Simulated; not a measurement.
# Na4HgP2, r2SCAN: a self-consistent calculation at fixed positions

Program: an electronic-structure code (development build), plane waves with its own PAW datasets. The cell is strained, with displaced atoms. It was generated, and needn't be a real material.

## Input

Lengths are in Å, energies in eV and positions fractional. Keys for the starting density, mixing and convergence are left out.

```yaml
crystal:
  lattice:
    - [4.996108, -0.00061, -0.00158]
    - [-2.498582, 4.330499, -0.009169]
    - [-0.002324, -2.906271, 8.435248]
  atoms:
    - { symbol: Na, position: [0.23968, 0.44386, 0.62583] }
    - { symbol: Na, position: [0.794793, 0.577685, 0.371864] }
    - { symbol: Hg, position: [0.999955, 0.027314, 0.991773] }
    - { symbol: P, position: [0.139375, 0.200481, 0.311179] }
    - { symbol: P, position: [0.926964, 0.848769, 0.724835] }
    - { symbol: Na, position: [0.334894, 0.805426, 0.206019] }
    - { symbol: Na, position: [0.591415, 0.217884, 0.81601] }
kpoints:
  mp_grid: { grid: [4, 5, 2], shift: [0.0, 0.5, 0.5] }
magnetization:
  spin_polarized: false
scf:
  occupations: { method: fermi_dirac, width: 0.0107 }
  lower_state_search: "off"
hamiltonian:
  pseudopotentials: { kind: paw }
  xc: r2scan
basis:
  ecutwfc: 500
```

## Result

- Free energy: -21303.1014 eV per cell, -3043.3002 eV per atom (its zero depends on the PAW datasets)
- Energy extrapolated to zero smearing: -21303.1014 eV per cell
- Valence electrons: 66
- k-points at the start of the run: 20
- Spin: not polarised

Electrons near each atom are the smooth valence density's integral over a sphere (radii in Å: Na 1.40, Hg 1.40, P 1.39). The spheres may overlap, only waves up to 11 Å⁻¹ are summed, and the values aren't ionic charges.

| Atom | Electrons |
|---|---|
| Na 1 | 8.30 |
| Na 2 | 8.29 |
| Hg 3 | 18.73 |
| P 4 | 4.36 |
| P 5 | 4.60 |
| Na 6 | 8.31 |
| Na 7 | 8.26 |

Long-wave Fourier components of the smooth valence density, as its integral over the cell times exp(-iG·r), in electrons:

| h k l | d, Å | Re | Im |
|---|---|---|---|
| 0 0 1 | 8.428 | 10.0 | 0.70 |
| 0 1 -1 | 4.271 | 13.0 | -3.97 |
| 1 -1 0 | 4.265 | 12.3 | -1.72 |
| 1 0 0 | 4.263 | 13.0 | -3.71 |
| 0 0 2 | 4.214 | -1.89 | 4.49 |
| 1 0 -1 | 4.098 | 11.8 | 2.33 |
| 1 -1 1 | 4.097 | 5.21 | 4.08 |
| 0 1 0 | 4.091 | 8.33 | -2.44 |
| 0 1 -2 | 3.580 | 3.83 | -5.42 |
| 1 -1 -1 | 3.568 | 8.46 | -2.69 |
| 1 0 1 | 3.566 | 5.77 | -0.90 |
| 1 0 -2 | 3.292 | 35.2 | 1.83 |
| 1 -1 2 | 3.291 | 35.3 | 6.78 |
| 0 1 1 | 3.282 | 35.6 | -3.20 |

This state isn't known to be the ground state.
